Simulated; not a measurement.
# Tl2Ba3Cl2O5, PBE: a self-consistent calculation at fixed positions

Program: an electronic-structure code (development build), plane waves with its own PAW datasets. The cell matches entry 1001756 of the Crystallography Open Database, at 1.024 times its volume per atom.

## Input

Lengths are in Å, energies in eV and positions fractional. Keys for the starting density, mixing and convergence are left out.

```yaml
crystal:
  lattice:
    - [0.0, 4.383765, 0.0]
    - [4.383765, 0.0, 0.0]
    - [2.191882, 2.191882, -12.782244]
  atoms:
    - { symbol: Tl, position: [0.5828, 0.5828, 0.8344] }
    - { symbol: Tl, position: [0.4172, 0.4172, 0.1656] }
    - { symbol: Ba, position: [0.0, 0.0, 0.0] }
    - { symbol: Ba, position: [0.1643, 0.1643, 0.6714] }
    - { symbol: Ba, position: [0.8357, 0.8357, 0.3286] }
    - { symbol: Cl, position: [0.7095, 0.7095, 0.581] }
    - { symbol: Cl, position: [0.2905, 0.2905, 0.419] }
    - { symbol: O, position: [0.5, 0.5, 0.0] }
    - { symbol: O, position: [0.5907, 0.0907, 0.8186] }
    - { symbol: O, position: [0.0907, 0.5907, 0.8186] }
    - { symbol: O, position: [0.4093, 0.9093, 0.1814] }
    - { symbol: O, position: [0.9093, 0.4093, 0.1814] }
kpoints:
  mp_grid: { grid: [4, 4, 2], shift: [0.5, 0.5, 0.0] }
magnetization:
  spin_polarized: false
scf:
  occupations: { method: fermi_dirac }
  lower_state_search: "off"
hamiltonian:
  pseudopotentials: { kind: paw }
  xc: pbe
basis:
  ecutwfc: 420
```

## Result

- Free energy: -45742.0604 eV per cell, -3811.8384 eV per atom (its zero depends on the PAW datasets)
- Energy extrapolated to zero smearing: -45742.0504 eV per cell
- Valence electrons: 100
- k-points at the start of the run: 12
- Spin: not polarised

Electrons near each atom are the smooth valence density's integral over a sphere (radii in Å: Tl 1.40, Ba 1.40, Cl 1.28, O 0.95). The spheres may overlap, only waves up to 11 Å⁻¹ are summed, and the values aren't ionic charges.

| Atom | Electrons |
|---|---|
| Tl 1 | 11.44 |
| Tl 2 | 11.44 |
| Ba 3 | 7.29 |
| Ba 4 | 7.34 |
| Ba 5 | 7.34 |
| Cl 6 | 6.23 |
| Cl 7 | 6.23 |
| O 8 | 5.64 |
| O 9 | 5.58 |
| O 10 | 5.58 |
| O 11 | 5.58 |
| O 12 | 5.58 |

Long-wave Fourier components of the smooth valence density, as its integral over the cell times exp(-iG·r), in electrons:

| h k l | d, Å | Re | Im |
|---|---|---|---|
| 0 0 1 | 12.782 | 17.2 | 0.00 |
| 0 0 2 | 6.391 | -14.4 | 0.00 |
| 0 1 0 | 4.321 | -12.5 | 0.00 |
| 0 1 1 | 4.321 | -12.5 | 0.00 |
| 1 0 0 | 4.321 | -12.5 | 0.00 |
| 1 0 1 | 4.321 | -12.5 | 0.00 |
| 0 0 3 | 4.261 | -17.3 | 0.00 |
| 0 1 -1 | 3.898 | -3.87 | 0.00 |
| 1 0 -1 | 3.898 | -3.87 | 0.00 |
| 0 1 2 | 3.898 | -3.87 | 0.00 |
| 1 0 2 | 3.898 | -3.87 | 0.00 |
| 0 1 -2 | 3.328 | 8.00 | 0.00 |
| 1 0 -2 | 3.328 | 8.00 | 0.00 |
| 0 1 3 | 3.328 | 8.00 | 0.00 |

This state isn't known to be the ground state.
